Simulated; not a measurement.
# K2As2Sn2, a composed functional: a self-consistent calculation at fixed positions

Program: an electronic-structure code (development build), plane waves with its own PAW datasets. The cell is a known structure type with other elements put in, at an estimated volume, with no exact symmetry. It was generated, and needn't be a real material.

## Input

Lengths are in Å, energies in eV and positions fractional. Keys for the starting density, mixing and convergence are left out.

```yaml
crystal:
  lattice:
    - [4.0992088, -0.07958208, -0.05486465]
    - [-2.11852532, 3.63882806, 0.05448377]
    - [-0.17175311, 0.09778577, 13.41311613]
  atoms:
    - { symbol: K, position: [0.386208, 0.593792, 0.99292] }
    - { symbol: K, position: [0.643418, 0.326215, 0.494782] }
    - { symbol: As, position: [0.319081, 0.653634, 0.689324] }
    - { symbol: As, position: [0.672882, 0.284519, 0.17093] }
    - { symbol: Sn, position: [0.997314, 0.991128, 0.294912] }
    - { symbol: Sn, position: [0.9623, 0.934013, 0.791284] }
kpoints:
  mp_grid: { grid: [5, 5, 2], shift: [0.0, 0.0, 0.0] }
magnetization:
  spin_polarized: false
scf:
  occupations: { method: gaussian, width: 0.1167 }
  lower_state_search: "off"
hamiltonian:
  pseudopotentials: { kind: paw }
  xc: { exchange: b88, correlation: none }
basis:
  ecutwfc: 420
```

## Result

- Free energy: -24633.0722 eV per cell, -4105.5120 eV per atom (its zero depends on the PAW datasets)
- Energy extrapolated to zero smearing: -24633.0694 eV per cell
- Valence electrons: 76
- k-points at the start of the run: 26
- Spin: not polarised

Electrons near each atom are the smooth valence density's integral over a sphere (radii in Å: K 1.40, As 1.40, Sn 1.40). The spheres may overlap, only waves up to 11 Å⁻¹ are summed, and the values aren't ionic charges.

| Atom | Electrons |
|---|---|
| K 1 | 7.84 |
| K 2 | 7.83 |
| As 3 | 14.04 |
| As 4 | 13.92 |
| Sn 5 | 12.14 |
| Sn 6 | 12.24 |

Long-wave Fourier components of the smooth valence density, as the integral over the cell of the density times exp(-iG·r), in electrons:

| h k l | d, Å | Re | Im |
|---|---|---|---|
| 0 0 1 | 13.409 | 1.25 | 0.90 |
| 0 0 2 | 6.704 | -23.2 | -7.19 |
| 0 0 3 | 4.470 | -0.61 | -4.36 |
| 1 -1 0 | 3.619 | 3.55 | 0.71 |
| 0 1 0 | 3.597 | 1.68 | 0.70 |
| 1 -1 -1 | 3.521 | 16.2 | 1.08 |
| 1 0 0 | 3.502 | 0.56 | 2.73 |
| 0 1 1 | 3.486 | -22.6 | -4.06 |
| 1 -1 1 | 3.468 | -12.7 | 5.66 |
| 0 1 -1 | 3.462 | 20.0 | 5.00 |
| 1 0 -1 | 3.401 | -17.8 | 0.80 |
| 1 0 1 | 3.376 | 14.4 | 0.73 |
| 0 0 4 | 3.352 | 15.0 | 6.66 |
| 1 -1 -2 | 3.225 | -8.58 | -20.4 |

This state isn't known to be the ground state.
